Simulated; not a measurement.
# Ge4DyAu4, r2SCAN: a self-consistent calculation at fixed positions

Program: an electronic-structure code (development build), plane waves with its own PAW datasets. The cell is a crystal's, with a point defect. It was generated, and needn't be a real material.

## Input

Lengths are in Å, energies in eV and positions fractional. Keys for the starting density, mixing and convergence are left out.

```yaml
crystal:
  lattice:
    - [-2.244341, 6.429656, 5.245686]
    - [4.395779, -0.027065, -0.004865]
    - [2.190211, 2.168664, -5.299903]
  atoms:
    - { symbol: Ge, position: [0.181317, 0.380617, 0.41258] }
    - { symbol: Ge, position: [0.688077, 0.361838, 0.930013] }
    - { symbol: Ge, position: [0.323645, 0.62594, 0.108612] }
    - { symbol: Ge, position: [0.800446, 0.598168, 0.588556] }
    - { symbol: Dy, position: [0.992908, 0.008048, 0.979739] }
    - { symbol: Au, position: [0.357867, 0.291406, 0.850717] }
    - { symbol: Au, position: [0.873819, 0.231792, 0.361605] }
    - { symbol: Au, position: [0.130542, 0.783483, 0.636124] }
    - { symbol: Au, position: [0.607816, 0.753957, 0.128094] }
kpoints:
  mp_grid: { grid: [3, 5, 4], shift: [0.5, 0.0, 0.0] }
magnetization:
  spin_polarized: false
scf:
  occupations: { method: fermi_dirac }
  lower_state_search: standard
hamiltonian:
  pseudopotentials: { kind: paw }
  xc: r2scan
basis:
  ecutwfc: 500
```

## Result

- Free energy: -80480.1191 eV per cell, -8942.2355 eV per atom (its zero depends on the PAW datasets)
- Energy extrapolated to zero smearing: -80479.9131 eV per cell
- Valence electrons: 152
- k-points at the start of the run: 31
- Spin: not polarised

Electrons near each atom are the smooth valence density's integral over a sphere (radii in Å: Ge 1.40, Dy 1.40, Au 1.40). The spheres may overlap, only waves up to 11 Å⁻¹ are summed, and the values aren't ionic charges.

| Atom | Electrons |
|---|---|
| Ge 1 | 13.22 |
| Ge 2 | 13.12 |
| Ge 3 | 13.16 |
| Ge 4 | 13.01 |
| Dy 5 | 17.73 |
| Au 6 | 17.94 |
| Au 7 | 17.99 |
| Au 8 | 17.97 |
| Au 9 | 18.00 |

Long-wave Fourier components of the smooth valence density, as its integral over the cell times exp(-iG·r), in electrons:

| h k l | d, Å | Re | Im |
|---|---|---|---|
| 1 0 0 | 7.929 | 16.6 | -1.25 |
| 0 0 1 | 5.483 | 16.1 | 0.98 |
| 1 0 -1 | 5.284 | -39.9 | -1.49 |
| 1 -1 -1 | 4.062 | -25.6 | -1.25 |
| 0 1 0 | 4.055 | -16.0 | -2.23 |
| 1 0 1 | 3.999 | -16.0 | 4.93 |
| 2 0 0 | 3.965 | -16.9 | 0.57 |
| 1 -1 0 | 3.870 | 17.1 | 6.86 |
| 0 1 1 | 3.835 | 12.9 | 1.42 |
| 2 0 -1 | 3.775 | 15.5 | 4.82 |
| 2 -1 -1 | 3.429 | 9.41 | -5.88 |
| 1 1 0 | 3.397 | 20.6 | -3.07 |
| 2 -1 0 | 3.093 | 5.55 | -8.39 |
| 1 1 1 | 3.054 | 4.02 | 2.11 |

This state isn't known to be the ground state.
